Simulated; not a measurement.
# Ga9Ru3Tm3, RPBE: a self-consistent calculation at fixed positions

Program: an electronic-structure code (development build), plane waves with its own PAW datasets. The cell is strained, with displaced atoms. It was generated, and needn't be a real material.

## Input

Lengths are in Å, energies in eV and positions fractional. Keys for the starting density, mixing and convergence are left out.

```yaml
crystal:
  lattice:
    - [6.378515, 0.139502, 0.004293]
    - [0.139502, 6.502123, -0.003852]
    - [0.004293, -0.003852, 6.34598]
  atoms:
    - { symbol: Ga, position: [0.506348, 0.505143, 0.515625] }
    - { symbol: Ga, position: [0.235307, 0.204197, 0.224996] }
    - { symbol: Ga, position: [0.786021, 0.21448, 0.209181] }
    - { symbol: Ga, position: [0.802069, 0.777923, 0.22079] }
    - { symbol: Ga, position: [0.208503, 0.80718, 0.206222] }
    - { symbol: Ga, position: [0.201901, 0.770072, 0.787192] }
    - { symbol: Ga, position: [0.788536, 0.79509, 0.794818] }
    - { symbol: Ga, position: [0.799057, 0.222417, 0.791651] }
    - { symbol: Ga, position: [0.232581, 0.226996, 0.781073] }
    - { symbol: Ru, position: [0.478865, 0.002087, 0.010419] }
    - { symbol: Ru, position: [0.997364, 0.481628, 0.004938] }
    - { symbol: Ru, position: [0.98317, 0.988731, 0.502836] }
    - { symbol: Tm, position: [0.986732, 0.490186, 0.508283] }
    - { symbol: Tm, position: [0.501916, 0.008202, 0.518611] }
    - { symbol: Tm, position: [0.504344, 0.51108, 0.011624] }
kpoints:
  mp_grid: { grid: [3, 3, 3], shift: [0.5, 0.0, 0.5] }
magnetization:
  spin_polarized: false
scf:
  occupations: { method: fermi_dirac }
  lower_state_search: "off"
hamiltonian:
  pseudopotentials: { kind: paw }
  xc: rpbe
basis:
  ecutwfc: 420
```

## Result

- Free energy: -90531.5192 eV per cell, -6035.4346 eV per atom (its zero depends on the PAW datasets)
- Energy extrapolated to zero smearing: -90530.9297 eV per cell
- Valence electrons: 234
- k-points at the start of the run: 14
- Spin: not polarised

Electrons near each atom are the smooth valence density's integral over a sphere (radii in Å: Ga 1.40, Ru 1.40, Tm 1.40). The spheres may overlap, only waves up to 11 Å⁻¹ are summed, and the values aren't ionic charges.

| Atom | Electrons |
|---|---|
| Ga 1 | 11.89 |
| Ga 2 | 12.23 |
| Ga 3 | 12.14 |
| Ga 4 | 12.20 |
| Ga 5 | 12.24 |
| Ga 6 | 12.14 |
| Ga 7 | 12.19 |
| Ga 8 | 12.18 |
| Ga 9 | 12.16 |
| Ru 10 | 15.25 |
| Ru 11 | 15.27 |
| Ru 12 | 15.26 |
| Tm 13 | 20.96 |
| Tm 14 | 21.00 |
| Tm 15 | 20.93 |

Long-wave Fourier components of the smooth valence density, as its integral over the cell times exp(-iG·r), in electrons:

| h k l | d, Å | Re | Im |
|---|---|---|---|
| 0 1 0 | 6.497 | 2.50 | -1.79 |
| 1 0 0 | 6.374 | 3.45 | 2.09 |
| 0 0 1 | 6.346 | 3.35 | 1.79 |
| 1 1 0 | 4.652 | -17.4 | -1.93 |
| 0 1 -1 | 4.543 | -16.6 | 3.48 |
| 0 1 1 | 4.537 | -16.0 | -0.47 |
| 1 0 1 | 4.500 | -16.2 | -3.15 |
| 1 0 -1 | 4.494 | -15.9 | -3.70 |
| 1 -1 0 | 4.455 | -15.7 | -5.33 |
| 1 1 1 | 3.752 | 8.08 | -5.61 |
| 1 1 -1 | 3.752 | 13.9 | -1.45 |
| 1 -1 1 | 3.649 | 2.31 | -2.66 |
| 1 -1 -1 | 3.643 | 12.7 | 3.01 |
| 0 2 0 | 3.249 | 21.6 | 2.78 |

This state isn't known to be the ground state.
